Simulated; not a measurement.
# Sb4Na2Ca2N, Hartree-Fock: a self-consistent calculation at fixed positions

Program: an electronic-structure code (development build), plane waves with its own PAW datasets. The cell is a crystal's, with a point defect. It was generated, and needn't be a real material.

## Input

Lengths are in Å, energies in eV and positions fractional. Keys for the starting density, mixing and convergence are left out.

```yaml
crystal:
  lattice:
    - [3.763376, 0.060638, 0.028768]
    - [0.134426, 8.378785, -0.190233]
    - [0.048147, -0.14362, 6.353363]
  atoms:
    - { symbol: Sb, position: [0.253343, 0.175159, 0.750507] }
    - { symbol: Sb, position: [0.735943, 0.826918, 0.243114] }
    - { symbol: Na, position: [0.250352, 0.142754, 0.241565] }
    - { symbol: Na, position: [0.745965, 0.863909, 0.747519] }
    - { symbol: Sb, position: [0.253021, 0.580738, 0.757823] }
    - { symbol: Sb, position: [0.745107, 0.416877, 0.247346] }
    - { symbol: Ca, position: [0.26354, 0.631952, 0.243994] }
    - { symbol: Ca, position: [0.757526, 0.371554, 0.750291] }
    - { symbol: "N", position: [0.761856, 0.658127, 0.015635] }
kpoints:
  mp_grid: { grid: [3, 1, 2], shift: [0, 0, 0] }
magnetization:
  spin_polarized: false
scf:
  occupations: { method: fermi_dirac }
hamiltonian:
  pseudopotentials: { kind: paw }
  xc: hf
basis:
  ecutwfc: 420
```

## Result

The hybrid ran on the mesh above. Its free energy and density were then corrected to a 5×2×3 mesh, by adding the change that a PBE run showed between the two meshes.

- Free energy: -32611.1276 eV per cell, -3623.4586 eV per atom (its zero depends on the PAW datasets)
- Valence electrons: 103
- k-points at the start of the run: 4
- Spin: not polarised

Electrons near each atom are the smooth valence density's integral over a sphere (radii in Å: Sb 1.40, Na 1.40, Ca 1.40, N 1.02). The spheres may overlap, only waves up to 11 Å⁻¹ are summed, and the values aren't ionic charges.

| Atom | Electrons |
|---|---|
| Sb 1 | 13.32 |
| Sb 2 | 13.56 |
| Na 3 | 8.31 |
| Na 4 | 8.33 |
| Sb 5 | 13.16 |
| Sb 6 | 13.29 |
| Ca 7 | 9.15 |
| Ca 8 | 9.08 |
| N 9 | 4.91 |

Long-wave Fourier components of the smooth valence density, as its integral over the cell times exp(-iG·r), in electrons:

| h k l | d, Å | Re | Im |
|---|---|---|---|
| 0 1 0 | 8.369 | -15.4 | 3.56 |
| 0 0 1 | 6.348 | 6.71 | -0.60 |
| 0 1 -1 | 5.173 | -12.4 | 3.72 |
| 0 1 1 | 4.950 | 6.64 | 4.07 |
| 0 2 0 | 4.184 | -6.80 | -3.32 |
| 1 0 0 | 3.761 | -1.80 | 3.87 |
| 0 2 -1 | 3.569 | -8.48 | -4.81 |
| 1 1 0 | 3.474 | -13.1 | -2.70 |
| 0 2 1 | 3.423 | 5.18 | -3.19 |
| 1 -1 0 | 3.390 | 12.7 | -0.62 |
| 1 0 1 | 3.260 | 12.3 | 4.41 |
| 1 0 -1 | 3.213 | -12.0 | 1.70 |
| 0 0 2 | 3.174 | -58.9 | -2.29 |
| 1 1 -1 | 3.052 | 6.20 | -1.16 |

This state isn't known to be the ground state.
